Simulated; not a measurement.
# Te2Ni2Al8, PBE: a self-consistent calculation at fixed positions

Program: an electronic-structure code (development build), plane waves with its own PAW datasets. The cell is a known structure type with other elements put in, then strained and with its atoms displaced. It was generated, and needn't be a real material.

## Input

Lengths are in Å, energies in eV and positions fractional. Keys for the starting density, mixing and convergence are left out.

```yaml
crystal:
  lattice:
    - [4.158277, -0.012596, -0.015909]
    - [2.103105, -7.927791, -0.038619]
    - [0.025681, -0.026016, -6.695134]
  atoms:
    - { symbol: Te, position: [0.39366, 0.171193, 0.713439] }
    - { symbol: Te, position: [0.568261, 0.766525, 0.226242] }
    - { symbol: Ni, position: [0.68764, 0.544946, 0.825609] }
    - { symbol: Ni, position: [0.289469, 0.499366, 0.246195] }
    - { symbol: Al, position: [0.197369, 0.615416, 0.986249] }
    - { symbol: Al, position: [0.740374, 0.405106, 0.476806] }
    - { symbol: Al, position: [0.779575, 0.369726, 0.051023] }
    - { symbol: Al, position: [0.180329, 0.630536, 0.547236] }
    - { symbol: Al, position: [0.618728, 0.839347, 0.726957] }
    - { symbol: Al, position: [0.419593, 0.143004, 0.2318] }
    - { symbol: Al, position: [0.965051, 0.014762, 0.0127] }
    - { symbol: Al, position: [0.981302, 0.012415, 0.515017] }
kpoints:
  mp_grid: { grid: [5, 3, 3], shift: [0.0, 0.5, 0.5] }
magnetization:
  spin_polarized: false
scf:
  occupations: { method: fermi_dirac }
  lower_state_search: "off"
hamiltonian:
  pseudopotentials: { kind: paw }
  xc: pbe
basis:
  ecutwfc: 420
```

## Result

- Free energy: -29937.0715 eV per cell, -2494.7560 eV per atom (its zero depends on the PAW datasets)
- Energy extrapolated to zero smearing: -29936.9810 eV per cell
- Valence electrons: 92
- k-points at the start of the run: 23
- Spin: not polarised

Electrons near each atom are the smooth valence density's integral over a sphere (radii in Å: Te 1.40, Ni 1.38, Al 1.40). The spheres may overlap, only waves up to 11 Å⁻¹ are summed, and the values aren't ionic charges.

| Atom | Electrons |
|---|---|
| Te 1 | 14.14 |
| Te 2 | 14.07 |
| Ni 3 | 18.00 |
| Ni 4 | 18.10 |
| Al 5 | 2.78 |
| Al 6 | 2.04 |
| Al 7 | 2.44 |
| Al 8 | 2.11 |
| Al 9 | 2.08 |
| Al 10 | 1.93 |
| Al 11 | 1.95 |
| Al 12 | 2.00 |

Long-wave Fourier components of the smooth valence density, as its integral over the cell times exp(-iG·r), in electrons:

| h k l | d, Å | Re | Im |
|---|---|---|---|
| 0 1 0 | 7.921 | -24.9 | 6.40 |
| 0 0 1 | 6.695 | 7.03 | -2.23 |
| 0 1 1 | 5.133 | 7.30 | 12.8 |
| 0 1 -1 | 5.094 | -24.6 | -1.13 |
| 1 1 0 | 4.028 | -8.55 | -5.03 |
| 1 0 0 | 4.016 | -27.7 | -2.23 |
| 0 2 0 | 3.961 | 12.7 | -15.8 |
| 1 1 1 | 3.466 | 16.2 | -14.8 |
| 1 0 1 | 3.452 | -17.7 | 8.05 |
| 1 1 -1 | 3.437 | -11.6 | -2.04 |
| 1 0 -1 | 3.436 | 13.6 | 7.53 |
| 0 2 1 | 3.420 | 22.3 | -0.79 |
| 0 2 -1 | 3.397 | -11.1 | -2.18 |
| 0 0 2 | 3.347 | -38.9 | 2.26 |

This state isn't known to be the ground state.
